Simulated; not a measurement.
# Sr2H2Br2, Hartree-Fock: a self-consistent calculation at fixed positions

Program: an electronic-structure code (development build), plane waves with its own PAW datasets. The cell is strained, with displaced atoms. It was generated, and needn't be a real material.

## Input

Lengths are in Å, energies in eV and positions fractional. Keys for the starting density, mixing and convergence are left out.

```yaml
crystal:
  lattice:
    - [4.245673, -0.082622, -0.035392]
    - [-0.082622, 4.086209, -0.053844]
    - [-0.06065, -0.092272, 7.012928]
  atoms:
    - { symbol: Sr, position: [0.022989, 0.453231, 0.137669] }
    - { symbol: Sr, position: [0.507984, 0.054231, 0.873571] }
    - { symbol: H, position: [0.017596, 0.965454, 0.016663] }
    - { symbol: H, position: [0.52553, 0.517941, 0.981078] }
    - { symbol: Br, position: [0.023033, 0.477428, 0.716959] }
    - { symbol: Br, position: [0.477163, 0.959063, 0.32976] }
kpoints:
  mp_grid: { grid: [3, 3, 2], shift: [0, 0, 0] }
magnetization:
  spin_polarized: false
scf:
  occupations: { method: fermi_dirac, width: 0.0449 }
hamiltonian:
  pseudopotentials: { kind: paw }
  xc: hf
basis:
  ecutwfc: 420
```

## Result

The hybrid ran on the mesh above. Its free energy and density were then corrected to a 4×5×3 mesh, by adding the change that a PBE run showed between the two meshes.

- Free energy: -12531.4903 eV per cell, -2088.5817 eV per atom (its zero depends on the PAW datasets)
- Valence electrons: 36
- k-points at the start of the run: 10
- Spin: not polarised

Electrons near each atom are the smooth valence density's integral over a sphere (radii in Å: Sr 1.40, H 0.66, Br 1.40). The spheres may overlap, only waves up to 11 Å⁻¹ are summed, and the values aren't ionic charges.

| Atom | Electrons |
|---|---|
| Sr 1 | 8.07 |
| Sr 2 | 8.10 |
| H 3 | 0.77 |
| H 4 | 0.78 |
| Br 5 | 6.27 |
| Br 6 | 6.21 |

Long-wave Fourier components of the smooth valence density, as the integral over the cell of the density times exp(-iG·r), in electrons:

| h k l | d, Å | Re | Im |
|---|---|---|---|
| 0 0 1 | 7.010 | 9.08 | 0.24 |
| 1 0 0 | 4.243 | -0.04 | -1.89 |
| 0 1 0 | 4.083 | -0.20 | -3.02 |
| 1 0 -1 | 3.659 | 1.56 | 1.28 |
| 1 0 1 | 3.601 | -0.04 | -1.08 |
| 0 1 -1 | 3.570 | -2.34 | -2.86 |
| 0 0 2 | 3.505 | -4.44 | 1.74 |
| 0 1 1 | 3.488 | 0.71 | -1.74 |
| 1 -1 0 | 3.002 | -12.5 | 1.48 |
| 1 1 0 | 2.885 | -11.8 | -0.18 |
| 1 -1 1 | 2.767 | -0.28 | -0.40 |
| 1 -1 -1 | 2.753 | -3.72 | -0.10 |
| 1 0 -2 | 2.726 | -0.76 | 12.1 |
| 1 1 -1 | 2.697 | 0.16 | 0.99 |

This state isn't known to be the ground state.
